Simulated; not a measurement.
# Br6TiCs2Cl, PBE: a self-consistent calculation at fixed positions

Program: an electronic-structure code (development build), plane waves with its own PAW datasets. The cell is a crystal's, with a point defect. It was generated, and needn't be a real material.

## Input

Lengths are in Å, energies in eV and positions fractional. Keys for the starting density, mixing and convergence are left out.

```yaml
crystal:
  lattice:
    - [7.63397, -0.038616, -0.001497]
    - [-3.850428, 6.578805, 0.023595]
    - [-0.001213, 0.021388, 6.207808]
  atoms:
    - { symbol: Br, position: [0.168127, 0.823987, 0.24756] }
    - { symbol: Br, position: [0.173235, 0.331441, 0.239345] }
    - { symbol: Br, position: [0.661384, 0.848552, 0.255015] }
    - { symbol: Br, position: [0.811673, 0.151144, 0.750591] }
    - { symbol: Br, position: [0.335713, 0.184335, 0.750786] }
    - { symbol: Br, position: [0.844835, 0.695969, 0.750088] }
    - { symbol: Ti, position: [0.981594, 0.99329, 0.001564] }
    - { symbol: Cs, position: [0.671433, 0.339208, 0.249561] }
    - { symbol: Cs, position: [0.342424, 0.658495, 0.75402] }
    - { symbol: Cl, position: [0.092539, 0.915485, 0.550421] }
kpoints:
  mp_grid: { grid: [3, 3, 3], shift: [0.5, 0.5, 0.0] }
magnetization:
  spin_polarized: false
scf:
  occupations: { method: fermi_dirac }
  lower_state_search: "off"
hamiltonian:
  pseudopotentials: { kind: paw }
  xc: pbe
basis:
  ecutwfc: 420
```

## Result

- Free energy: -31626.6349 eV per cell, -3162.6635 eV per atom (its zero depends on the PAW datasets)
- Energy extrapolated to zero smearing: -31626.5134 eV per cell
- Valence electrons: 79
- k-points at the start of the run: 14
- Spin: not polarised

Electrons near each atom are the smooth valence density's integral over a sphere (radii in Å: Br 1.40, Ti 1.40, Cs 1.40, Cl 1.28). The spheres may overlap, only waves up to 11 Å⁻¹ are summed, and the values aren't ionic charges.

| Atom | Electrons |
|---|---|
| Br 1 | 6.22 |
| Br 2 | 6.07 |
| Br 3 | 6.08 |
| Br 4 | 6.07 |
| Br 5 | 6.18 |
| Br 6 | 6.29 |
| Ti 7 | 10.63 |
| Cs 8 | 6.69 |
| Cs 9 | 6.69 |
| Cl 10 | 6.56 |

Long-wave Fourier components of the smooth valence density, as its integral over the cell times exp(-iG·r), in electrons:

| h k l | d, Å | Re | Im |
|---|---|---|---|
| 1 -1 0 | 6.627 | 12.9 | -3.07 |
| 1 0 0 | 6.569 | 13.3 | -1.78 |
| 0 1 0 | 6.559 | 15.2 | 3.48 |
| 0 0 1 | 6.208 | 5.34 | 1.70 |
| 1 -1 -1 | 4.539 | 6.92 | 2.89 |
| 0 1 1 | 4.524 | 2.78 | -0.49 |
| 1 -1 1 | 4.522 | 7.14 | 7.31 |
| 1 0 1 | 4.519 | 6.66 | 3.92 |
| 1 0 -1 | 4.505 | 3.74 | 2.32 |
| 0 1 -1 | 4.493 | 6.58 | -4.09 |
| 2 -1 0 | 3.817 | 8.36 | -5.22 |
| 1 -2 0 | 3.811 | 8.71 | -3.07 |
| 1 1 0 | 3.778 | 13.3 | 3.87 |
| 2 -2 0 | 3.314 | -7.53 | -2.29 |

This state isn't known to be the ground state.
